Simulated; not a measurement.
# BaY2FeO5, a composed functional: a self-consistent calculation at fixed positions

Program: an electronic-structure code (development build), plane waves with its own PAW datasets. The cell is a known structure type with other elements put in, at an estimated volume. It was generated, and needn't be a real material.

## Input

Lengths are in Å, energies in eV and positions fractional. Keys for the starting density, mixing and convergence are left out.

```yaml
crystal:
  lattice:
    - [0.0, 5.76815399, 0.0]
    - [3.76566994, 0.0, 0.0]
    - [1.88283547, 2.8840765, -5.66853028]
  atoms:
    - { symbol: Ba, position: [0.5, 0.0, 0.0] }
    - { symbol: "Y", position: [0.2027, 0.2027, 0.5946] }
    - { symbol: "Y", position: [0.7973, 0.7973, 0.4054] }
    - { symbol: Fe, position: [0.0, 0.5, 0.0] }
    - { symbol: O, position: [0.3895, 0.6487, 0.7026] }
    - { symbol: O, position: [0.9079, 0.6487, 0.7026] }
    - { symbol: O, position: [0.6105, 0.3513, 0.2974] }
    - { symbol: O, position: [0.0921, 0.3513, 0.2974] }
    - { symbol: O, position: [0.0, 0.0, 0.0] }
kpoints:
  mp_grid: { grid: [4, 5, 3], shift: [0.0, 0.0, 0.0] }
magnetization:
  spin_polarized: false
scf:
  occupations: { method: tetrahedron }
  lower_state_search: "off"
hamiltonian:
  pseudopotentials: { kind: paw }
  xc: { exchange: r2scan, correlation: pbe }
basis:
  ecutwfc: 500
```

## Result

- Free energy: -21024.9630 eV per cell, -2336.1070 eV per atom (its zero depends on the PAW datasets)
- Valence electrons: 78
- k-points at the start of the run: 31
- Spin: not polarised

Electrons near each atom are the smooth valence density's integral over a sphere (radii in Å: Ba 1.40, Y 1.40, Fe 1.40, O 0.95). The spheres may overlap, only waves up to 11 Å⁻¹ are summed, and the values aren't ionic charges.

| Atom | Electrons |
|---|---|
| Ba 1 | 7.36 |
| Y 2 | 8.98 |
| Y 3 | 8.98 |
| Fe 4 | 16.19 |
| O 5 | 5.72 |
| O 6 | 5.72 |
| O 7 | 5.72 |
| O 8 | 5.72 |
| O 9 | 5.88 |

Long-wave Fourier components of the smooth valence density, as its integral over the cell times exp(-iG·r), in electrons:

| h k l | d, Å | Re | Im |
|---|---|---|---|
| 0 0 1 | 5.668 | 6.33 | 0.00 |
| 1 0 0 | 5.141 | 18.5 | 0.00 |
| 1 0 1 | 5.141 | 18.5 | 0.00 |
| 0 1 0 | 3.574 | -11.2 | 0.00 |
| 0 1 1 | 3.574 | -11.2 | 0.00 |
| 1 0 2 | 3.161 | 2.96 | 0.00 |
| 1 0 -1 | 3.161 | 2.96 | 0.00 |
| 1 -1 0 | 3.153 | -0.52 | 0.00 |
| 1 1 1 | 3.153 | -0.52 | 0.00 |
| 2 0 1 | 2.884 | 11.0 | 0.00 |
| 0 0 2 | 2.834 | 7.64 | 0.00 |
| 1 1 0 | 2.756 | -17.1 | 0.00 |
| 1 1 2 | 2.756 | -17.1 | 0.00 |
| 1 -1 1 | 2.756 | -17.1 | 0.00 |

This state isn't known to be the ground state.
